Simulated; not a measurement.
# Zn8Ag4Au4, PBE: a self-consistent calculation at fixed positions

Program: an electronic-structure code (development build), plane waves with its own PAW datasets. The cell is a slab in vacuum. It was generated, and needn't be a real material.

## Input

Lengths are in Å, energies in eV and positions fractional. Keys for the starting density, mixing and convergence are left out.

```yaml
crystal:
  lattice:
    - [4.337736, 0.0, 0.0]
    - [2.14914, 3.84198, 0.0]
    - [0.0, 0.0, 30.26581518]
  atoms:
    - { symbol: Zn, position: [0.557821, 0.542436, 0.3683953] }
    - { symbol: Zn, position: [0.877133, 0.854038, 0.48519812] }
    - { symbol: Zn, position: [0.227975, 0.132122, 0.60173092] }
    - { symbol: Zn, position: [0.546267, 0.471762, 0.7191551] }
    - { symbol: Zn, position: [0.873727, 0.86784, 0.30846554] }
    - { symbol: Zn, position: [0.217383, 0.173935, 0.42706711] }
    - { symbol: Zn, position: [0.563446, 0.477304, 0.54472575] }
    - { symbol: Zn, position: [0.899939, 0.798586, 0.66249835] }
    - { symbol: Ag, position: [0.21843, 0.190701, 0.33896576] }
    - { symbol: Ag, position: [0.556206, 0.496294, 0.4586547] }
    - { symbol: Ag, position: [0.880565, 0.82022, 0.57281821] }
    - { symbol: Ag, position: [0.229627, 0.119957, 0.69072292] }
    - { symbol: Au, position: [0.54021, 0.550537, 0.28084491] }
    - { symbol: Au, position: [0.87921, 0.831787, 0.39800196] }
    - { symbol: Au, position: [0.240303, 0.176419, 0.51851913] }
    - { symbol: Au, position: [0.572738, 0.462242, 0.63212298] }
kpoints:
  mp_grid: { grid: [5, 5, 1], shift: [0.0, 0.0, 0.0] }
magnetization:
  spin_polarized: false
scf:
  occupations: { method: cold, width: 0.025 }
  lower_state_search: "off"
hamiltonian:
  pseudopotentials: { kind: paw }
  xc: pbe
efield:
  axis: 3
  dipole_correction: true
  amplitude: -0.195
basis:
  ecutwfc: 420
```

## Result

- Free energy: -109511.1263 eV per cell, -6844.4454 eV per atom (its zero depends on the PAW datasets)
- Energy extrapolated to zero smearing: -109511.1258 eV per cell
- Valence electrons: 248
- k-points at the start of the run: 13
- Spin: not polarised

Electrons near each atom are the smooth valence density's integral over a sphere (radii in Å: Zn 1.40, Ag 1.40, Au 1.40). The spheres may overlap, only waves up to 11 Å⁻¹ are summed, and the values aren't ionic charges.

| Atom | Electrons |
|---|---|
| Zn 1 | 11.48 |
| Zn 2 | 11.46 |
| Zn 3 | 11.51 |
| Zn 4 | 11.09 |
| Zn 5 | 11.32 |
| Zn 6 | 11.41 |
| Zn 7 | 11.54 |
| Zn 8 | 11.37 |
| Ag 9 | 18.17 |
| Ag 10 | 18.23 |
| Ag 11 | 18.26 |
| Ag 12 | 18.16 |
| Au 13 | 17.77 |
| Au 14 | 17.99 |
| Au 15 | 18.02 |
| Au 16 | 17.98 |

Long-wave Fourier components of the smooth valence density, as its integral over the cell times exp(-iG·r), in electrons:

| h k l | d, Å | Re | Im |
|---|---|---|---|
| 0 0 1 | 30.266 | -167 | -2.58 |
| 0 0 2 | 15.133 | 16.3 | -0.70 |
| 0 0 3 | 10.089 | 51.7 | 4.80 |
| 0 0 4 | 7.566 | -14.2 | -3.04 |
| 0 0 5 | 6.053 | -28.7 | -0.69 |
| 0 0 6 | 5.044 | 13.9 | -0.66 |
| 0 0 7 | 4.324 | 18.7 | 3.99 |
| 0 1 0 | 3.842 | -8.12 | -2.39 |
| 0 1 1 | 3.811 | 11.3 | 6.10 |
| 0 1 -1 | 3.811 | -10.7 | -2.63 |
| 1 0 0 | 3.786 | -15.5 | 1.49 |
| 0 0 8 | 3.783 | -16.8 | -1.62 |
| 1 1 0 | 3.769 | 6.44 | -8.96 |
| 1 0 1 | 3.756 | 10.6 | -1.58 |

This state isn't known to be the ground state.
